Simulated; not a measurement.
# Cs2Cu4O4, PBE: a self-consistent calculation at fixed positions

Program: an electronic-structure code (development build), plane waves with its own PAW datasets. The cell is a known structure type with other elements put in, then strained and with its atoms displaced. It was generated, and needn't be a real material.

## Input

Lengths are in Å, energies in eV and positions fractional. Keys for the starting density, mixing and convergence are left out.

```yaml
crystal:
  lattice:
    - [0.003161, 6.610185, -0.076862]
    - [5.990153, 0.002886, 0.029412]
    - [2.972798, 3.363458, -4.911593]
  atoms:
    - { symbol: Cs, position: [0.359309, 0.104691, 0.785453] }
    - { symbol: Cs, position: [0.633977, 0.884278, 0.222537] }
    - { symbol: Cu, position: [0.501786, 0.497741, 0.999696] }
    - { symbol: Cu, position: [0.998311, 0.497187, 0.008748] }
    - { symbol: O, position: [0.837618, 0.300382, 0.406056] }
    - { symbol: O, position: [0.262526, 0.295808, 0.404307] }
    - { symbol: O, position: [0.164314, 0.701729, 0.593542] }
    - { symbol: O, position: [0.732155, 0.698626, 0.606867] }
    - { symbol: Cu, position: [0.005199, 0.006738, 0.492928] }
    - { symbol: Cu, position: [0.000664, 0.505944, 0.495556] }
kpoints:
  mp_grid: { grid: [4, 4, 4], shift: [0.0, 0.0, 0.5] }
magnetization:
  spin_polarized: false
scf:
  occupations: { method: fermi_dirac }
  lower_state_search: "off"
hamiltonian:
  pseudopotentials: { kind: paw }
  xc: pbe
basis:
  ecutwfc: 420
```

## Result

- Free energy: -40108.2141 eV per cell, -4010.8214 eV per atom (its zero depends on the PAW datasets)
- Energy extrapolated to zero smearing: -40108.0984 eV per cell
- Valence electrons: 118
- k-points at the start of the run: 32
- Spin: not polarised

Electrons near each atom are the smooth valence density's integral over a sphere (radii in Å: Cs 1.40, Cu 1.40, O 0.95). The spheres may overlap, only waves up to 11 Å⁻¹ are summed, and the values aren't ionic charges.

| Atom | Electrons |
|---|---|
| Cs 1 | 6.73 |
| Cs 2 | 6.73 |
| Cu 3 | 18.53 |
| Cu 4 | 18.39 |
| O 5 | 5.55 |
| O 6 | 5.54 |
| O 7 | 5.53 |
| O 8 | 5.54 |
| Cu 9 | 18.41 |
| Cu 10 | 18.43 |

Long-wave Fourier components of the smooth valence density, as its integral over the cell times exp(-iG·r), in electrons:

| h k l | d, Å | Re | Im |
|---|---|---|---|
| 1 0 1 | 5.535 | -32.1 | -1.14 |
| 1 0 0 | 5.417 | 31.1 | -0.48 |
| 0 1 0 | 5.130 | -31.8 | -0.34 |
| 0 1 1 | 5.085 | -31.6 | 0.33 |
| 0 0 1 | 4.887 | -15.6 | -1.88 |
| 1 1 1 | 4.441 | -0.19 | 0.90 |
| 1 -1 0 | 4.436 | -0.09 | -0.71 |
| 1 -1 1 | 3.322 | 9.68 | 0.66 |
| 2 0 1 | 3.304 | 9.83 | -1.02 |
| 1 1 2 | 3.300 | 9.89 | 1.50 |
| 1 1 0 | 3.273 | -9.43 | -1.64 |
| 1 -1 -1 | 3.248 | -8.96 | -0.91 |
| 0 2 1 | 2.995 | 23.9 | 1.57 |
| 1 0 2 | 2.949 | 36.7 | -0.35 |

This state isn't known to be the ground state.
